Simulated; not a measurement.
# S8Ta2B2, a composed functional: a self-consistent calculation at fixed positions

Program: an electronic-structure code (development build), plane waves with its own PAW datasets. The cell is a known structure type with other elements put in, at an estimated volume, with no exact symmetry. It was generated, and needn't be a real material.

## Input

Lengths are in Å, energies in eV and positions fractional. Keys for the starting density, mixing and convergence are left out.

```yaml
crystal:
  lattice:
    - [-3.90204154, 3.90764789, 3.39366196]
    - [3.97345761, -3.94408664, 3.51581061]
    - [3.94737111, 3.98941621, -3.43492876]
  atoms:
    - { symbol: S, position: [0.491117, 0.323983, 0.175069] }
    - { symbol: S, position: [0.074695, 0.399966, 0.326731] }
    - { symbol: S, position: [0.139802, 0.309554, 0.8189] }
    - { symbol: S, position: [0.077936, 0.740354, 0.672279] }
    - { symbol: S, position: [0.251618, 0.925838, 0.329619] }
    - { symbol: S, position: [0.676303, 0.510928, 0.834121] }
    - { symbol: S, position: [0.604232, 0.924737, 0.669151] }
    - { symbol: S, position: [0.676877, 0.844438, 0.16531] }
    - { symbol: Ta, position: [0.006675, 0.002324, 0.000703] }
    - { symbol: Ta, position: [0.742782, 0.244791, 0.503025] }
    - { symbol: B, position: [0.496379, 0.49798, 0.995932] }
    - { symbol: B, position: [0.252271, 0.753941, 0.502828] }
kpoints:
  mp_grid: { grid: [4, 4, 3], shift: [0.5, 0.5, 0.0] }
magnetization:
  spin_polarized: false
scf:
  occupations: { method: fermi_dirac }
  lower_state_search: "off"
hamiltonian:
  pseudopotentials: { kind: paw }
  xc:
    exchange: { pbe: { weight: 1.0, kappa: 0.971, mu: 0.1508 } }
    correlation: lda
basis:
  ecutwfc: 420
```

## Result

- Free energy: -27403.6097 eV per cell, -2283.6341 eV per atom (its zero depends on the PAW datasets)
- Energy extrapolated to zero smearing: -27403.6034 eV per cell
- Valence electrons: 80
- k-points at the start of the run: 24
- Spin: not polarised

Electrons near each atom are the smooth valence density's integral over a sphere (radii in Å: S 1.32, Ta 1.40, B 1.15). The spheres may overlap, only waves up to 11 Å⁻¹ are summed, and the values aren't ionic charges.

| Atom | Electrons |
|---|---|
| S 1 | 5.57 |
| S 2 | 5.52 |
| S 3 | 5.57 |
| S 4 | 5.61 |
| S 5 | 5.60 |
| S 6 | 5.63 |
| S 7 | 5.59 |
| S 8 | 5.57 |
| Ta 9 | 10.94 |
| Ta 10 | 10.90 |
| B 11 | 3.67 |
| B 12 | 3.67 |

Long-wave Fourier components of the smooth valence density, as its integral over the cell times exp(-iG·r), in electrons:

| h k l | d, Å | Re | Im |
|---|---|---|---|
| 0 0 1 | 5.624 | -0.06 | 0.30 |
| 1 -1 0 | 5.559 | 0.55 | -0.08 |
| 0 1 0 | 5.260 | 6.56 | -6.12 |
| 0 1 -1 | 5.227 | 5.66 | 5.98 |
| 1 0 0 | 5.172 | 5.91 | 5.61 |
| 1 0 -1 | 5.153 | 6.78 | -6.17 |
| 1 -1 -1 | 3.960 | 27.3 | 0.03 |
| 1 -1 1 | 3.948 | 26.5 | -0.54 |
| 1 1 -1 | 3.454 | -0.35 | -1.41 |
| 0 1 1 | 3.180 | 0.25 | 0.63 |
| 1 -2 0 | 3.168 | 0.16 | -0.15 |
| 1 -2 1 | 3.158 | 0.25 | 0.33 |
| 0 1 -2 | 3.158 | 1.00 | 0.02 |
| 1 0 1 | 3.157 | 0.41 | -0.21 |

This state isn't known to be the ground state.
